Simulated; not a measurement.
# Ge2Nb2O8, PBE +U: a self-consistent calculation at fixed positions

Program: an electronic-structure code (development build), plane waves with its own PAW datasets. The cell is a known structure type with other elements put in, then strained and with its atoms displaced. It was generated, and needn't be a real material.

## Input

Lengths are in Å, energies in eV and positions fractional. Keys for the starting density, mixing and convergence are left out.

```yaml
crystal:
  lattice:
    - [4.898387, -0.006232, 0.061059]
    - [-0.006992, 5.711388, -0.022561]
    - [-0.033421, -0.018785, 4.679171]
  atoms:
    - { symbol: Ge, position: [0.24851, 0.297158, 0.495572] }
    - { symbol: Ge, position: [0.760033, 0.663732, 0.506402] }
    - { symbol: Nb, position: [0.265368, 0.827552, 0.00768] }
    - { symbol: Nb, position: [0.727087, 0.161576, 0.002761] }
    - { symbol: O, position: [0.890747, 0.401033, 0.268843] }
    - { symbol: O, position: [0.630497, 0.402509, 0.736559] }
    - { symbol: O, position: [0.077065, 0.621879, 0.735933] }
    - { symbol: O, position: [0.406023, 0.622759, 0.274378] }
    - { symbol: O, position: [0.448002, 0.094866, 0.222589] }
    - { symbol: O, position: [0.024462, 0.108772, 0.783262] }
    - { symbol: O, position: [0.543128, 0.911468, 0.790442] }
    - { symbol: O, position: [0.914634, 0.913786, 0.22422] }
kpoints:
  mp_grid: { grid: [4, 3, 4], shift: [0.5, 0.0, 0.5] }
magnetization:
  spin_polarized: false
scf:
  occupations: { method: fermi_dirac }
  lower_state_search: "off"
hamiltonian:
  pseudopotentials: { kind: paw }
  xc: pbe
  hubbard:
    projectors: all-electron-ortho-atomic
    sites: [{ species: Nb, l: d, u_eff: 1.97 }]
basis:
  ecutwfc: 420
```

## Result

- Free energy: -22231.0555 eV per cell, -1852.5880 eV per atom (its zero depends on the PAW datasets)
- Energy extrapolated to zero smearing: -22231.0160 eV per cell
- Valence electrons: 102
- k-points at the start of the run: 24
- Spin: not polarised

Electrons near each atom are the smooth valence density's integral over a sphere (radii in Å: Ge 1.40, Nb 1.40, O 0.95). The spheres may overlap, only waves up to 11 Å⁻¹ are summed, and the values aren't ionic charges.

| Atom | Electrons |
|---|---|
| Ge 1 | 12.98 |
| Ge 2 | 13.45 |
| Nb 3 | 12.49 |
| Nb 4 | 13.03 |
| O 5 | 5.74 |
| O 6 | 5.75 |
| O 7 | 5.73 |
| O 8 | 5.76 |
| O 9 | 6.00 |
| O 10 | 5.86 |
| O 11 | 5.95 |
| O 12 | 5.78 |

Eigenvalues of the Hubbard occupation matrices (for one spin):

- Nb 3 4d: 0.27 0.28 0.29 0.35 0.36
- Nb 4 4d: 0.26 0.29 0.32 0.34 0.37

Long-wave Fourier components of the smooth valence density, as its integral over the cell times exp(-iG·r), in electrons:

| h k l | d, Å | Re | Im |
|---|---|---|---|
| 0 1 0 | 5.711 | 1.75 | -0.50 |
| 1 0 0 | 4.899 | -0.91 | 3.44 |
| 0 0 1 | 4.679 | -2.32 | -0.53 |
| 1 -1 0 | 3.723 | -1.33 | -2.21 |
| 1 1 0 | 3.714 | -3.47 | -2.50 |
| 0 1 -1 | 3.634 | 21.3 | 1.96 |
| 0 1 1 | 3.606 | 21.0 | 0.20 |
| 1 0 1 | 3.393 | -4.12 | 2.29 |
| 1 0 -1 | 3.375 | -1.35 | -1.54 |
| 1 -1 1 | 2.926 | -26.6 | 2.60 |
| 1 1 -1 | 2.910 | 24.6 | 2.02 |
| 1 1 1 | 2.907 | 27.1 | 2.70 |
| 1 -1 -1 | 2.900 | -28.4 | 3.65 |
| 0 2 0 | 2.856 | -8.74 | -4.36 |

This state isn't known to be the ground state.
